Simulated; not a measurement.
# Cu2P2O6, r2SCAN: a self-consistent calculation at fixed positions

Program: an electronic-structure code (development build), plane waves with its own PAW datasets. The cell is a known structure type with other elements put in, at an estimated volume. It was generated, and needn't be a real material.

## Input

Lengths are in Å, energies in eV and positions fractional. Keys for the starting density, mixing and convergence are left out.

```yaml
crystal:
  lattice:
    - [5.132524, 0.0, 0.0]
    - [-2.566262, 4.444899, 0.0]
    - [0.0, -2.963262, 5.522065]
  atoms:
    - { symbol: Cu, position: [0.0, 0.0, 0.0], spin: 1.0 }
    - { symbol: Cu, position: [0.5, 0.0, 0.5], spin: 1.0 }
    - { symbol: P, position: [0.25, 0.5, 0.75] }
    - { symbol: P, position: [0.75, 0.5, 0.25] }
    - { symbol: O, position: [0.5181, 0.5, 0.75] }
    - { symbol: O, position: [0.25, 0.7681, 0.75] }
    - { symbol: O, position: [0.9819, 0.2319, 0.75] }
    - { symbol: O, position: [0.4819, 0.5, 0.25] }
    - { symbol: O, position: [0.75, 0.2319, 0.25] }
    - { symbol: O, position: [0.0181, 0.7681, 0.25] }
kpoints:
  mp_grid: { grid: [4, 5, 3], shift: [0.0, 0.0, 0.5] }
magnetization:
  spin_polarized: true
scf:
  occupations: { method: fermi_dirac, width: 0.0506 }
hamiltonian:
  pseudopotentials: { kind: paw }
  xc: r2scan
total_charge: -1
basis:
  ecutwfc: 500
```

## Result

- Free energy: -18178.7636 eV per cell, -1817.8764 eV per atom (its zero depends on the PAW datasets)
- Energy extrapolated to zero smearing: -18178.7581 eV per cell
- Valence electrons: 85
- k-points at the start of the run: 31
- Spin: collinear, with every site's spin moment under 0.01 μB

Electrons near each atom are the smooth valence density's integral over a sphere (radii in Å: Cu 1.40, P 1.39, O 0.95). The spheres may overlap, only waves up to 11 Å⁻¹ are summed, and the values aren't ionic charges.

| Atom | Electrons |
|---|---|
| Cu 1 | 18.16 |
| Cu 2 | 18.16 |
| P 3 | 11.18 |
| P 4 | 11.18 |
| O 5 | 6.07 |
| O 6 | 6.07 |
| O 7 | 6.07 |
| O 8 | 6.07 |
| O 9 | 6.07 |
| O 10 | 6.07 |

Long-wave Fourier components of the smooth valence density, as its integral over the cell times exp(-iG·r), in electrons:

| h k l | d, Å | Re | Im |
|---|---|---|---|
| 0 1 0 | 3.917 | 19.4 | 0.00 |
| 1 0 -1 | 3.917 | 19.4 | 0.00 |
| 1 -1 1 | 3.917 | 19.4 | 0.00 |
| 0 1 -2 | 3.030 | 39.7 | 0.00 |
| 1 0 1 | 3.030 | 39.7 | 0.00 |
| 1 -1 -1 | 3.030 | 39.7 | 0.00 |
| 0 0 2 | 2.761 | -0.23 | 0.00 |
| 1 1 -1 | 2.566 | 19.5 | 0.00 |
| 1 -2 1 | 2.566 | 19.5 | 0.00 |
| 2 -1 0 | 2.566 | 19.5 | 0.00 |
| 1 1 0 | 2.327 | 16.2 | 0.00 |
| 1 1 -2 | 2.327 | -16.2 | 0.00 |
| 1 -2 0 | 2.327 | -16.2 | 0.00 |
| 1 -2 2 | 2.327 | 16.2 | 0.00 |

This state isn't known to be the ground state.
